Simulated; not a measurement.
# V4Ti4P8, a composed functional: a self-consistent calculation at fixed positions

Program: an electronic-structure code (development build), plane waves with its own PAW datasets. The cell is a known structure type with other elements put in, at an estimated volume. It was generated, and needn't be a real material.

## Input

Lengths are in Å, energies in eV and positions fractional. Keys for the starting density, mixing and convergence are left out.

```yaml
crystal:
  lattice:
    - [5.42807029, 0.0, 0.0]
    - [0.0, 3.35608054, 0.0]
    - [0.0, 0.0, 12.19135476]
  atoms:
    - { symbol: V, position: [0.02032, 0.25, 0.41459] }
    - { symbol: V, position: [0.47968, 0.75, 0.91459] }
    - { symbol: V, position: [0.52032, 0.25, 0.08541] }
    - { symbol: V, position: [0.97968, 0.75, 0.58541] }
    - { symbol: Ti, position: [0.0151, 0.25, 0.17038] }
    - { symbol: Ti, position: [0.4849, 0.75, 0.67038] }
    - { symbol: Ti, position: [0.5151, 0.25, 0.32962] }
    - { symbol: Ti, position: [0.9849, 0.75, 0.82962] }
    - { symbol: P, position: [0.19015, 0.25, 0.96408] }
    - { symbol: P, position: [0.30985, 0.75, 0.46408] }
    - { symbol: P, position: [0.69015, 0.25, 0.53592] }
    - { symbol: P, position: [0.80985, 0.75, 0.03592] }
    - { symbol: P, position: [0.13828, 0.25, 0.69096] }
    - { symbol: P, position: [0.36172, 0.75, 0.19096] }
    - { symbol: P, position: [0.63828, 0.25, 0.80904] }
    - { symbol: P, position: [0.86172, 0.75, 0.30904] }
kpoints:
  mp_grid: { grid: [4, 5, 2], shift: [0.0, 0.0, 0.5] }
magnetization:
  spin_polarized: false
scf:
  occupations: { method: fermi_dirac, width: 0.0155 }
  lower_state_search: "off"
hamiltonian:
  pseudopotentials: { kind: paw }
  xc: { exchange: r2scan, correlation: pbe }
basis:
  ecutwfc: 500
```

## Result

- Free energy: -27771.7703 eV per cell, -1735.7356 eV per atom (its zero depends on the PAW datasets)
- Energy extrapolated to zero smearing: -27771.7631 eV per cell
- Valence electrons: 140
- k-points at the start of the run: 9
- Spin: not polarised

Electrons near each atom are the smooth valence density's integral over a sphere (radii in Å: V 1.40, Ti 1.40, P 1.39). The spheres may overlap, only waves up to 11 Å⁻¹ are summed, and the values aren't ionic charges.

| Atom | Electrons |
|---|---|
| V 1 | 12.84 |
| V 2 | 12.84 |
| V 3 | 12.84 |
| V 4 | 12.84 |
| Ti 5 | 11.09 |
| Ti 6 | 11.09 |
| Ti 7 | 11.09 |
| Ti 8 | 11.09 |
| P 9 | 4.96 |
| P 10 | 4.96 |
| P 11 | 4.96 |
| P 12 | 4.96 |
| P 13 | 5.05 |
| P 14 | 5.05 |
| P 15 | 5.05 |
| P 16 | 5.05 |

Long-wave Fourier components of the smooth valence density, as its integral over the cell times exp(-iG·r), in electrons:

| h k l | d, Å | Re | Im |
|---|---|---|---|
| 0 0 2 | 6.096 | 1.97 | 0.00 |
| 1 0 1 | 4.959 | -16.7 | 0.00 |
| 1 0 -1 | 4.959 | -16.7 | 0.00 |
| 1 0 2 | 4.054 | 0.43 | 0.00 |
| 1 0 -2 | 4.054 | -0.43 | 0.00 |
| 1 0 3 | 3.253 | -22.2 | 0.00 |
| 1 0 -3 | 3.253 | -22.2 | 0.00 |
| 0 1 1 | 3.236 | -35.4 | 0.00 |
| 0 1 -1 | 3.236 | 35.4 | 0.00 |
| 0 0 4 | 3.048 | -25.5 | 0.00 |
| 1 1 1 | 2.779 | -1.57 | 0.00 |
| 1 1 -1 | 2.779 | -1.57 | 0.00 |
| 1 -1 1 | 2.779 | 1.57 | 0.00 |
| 1 -1 -1 | 2.779 | 1.57 | 0.00 |

This state isn't known to be the ground state.
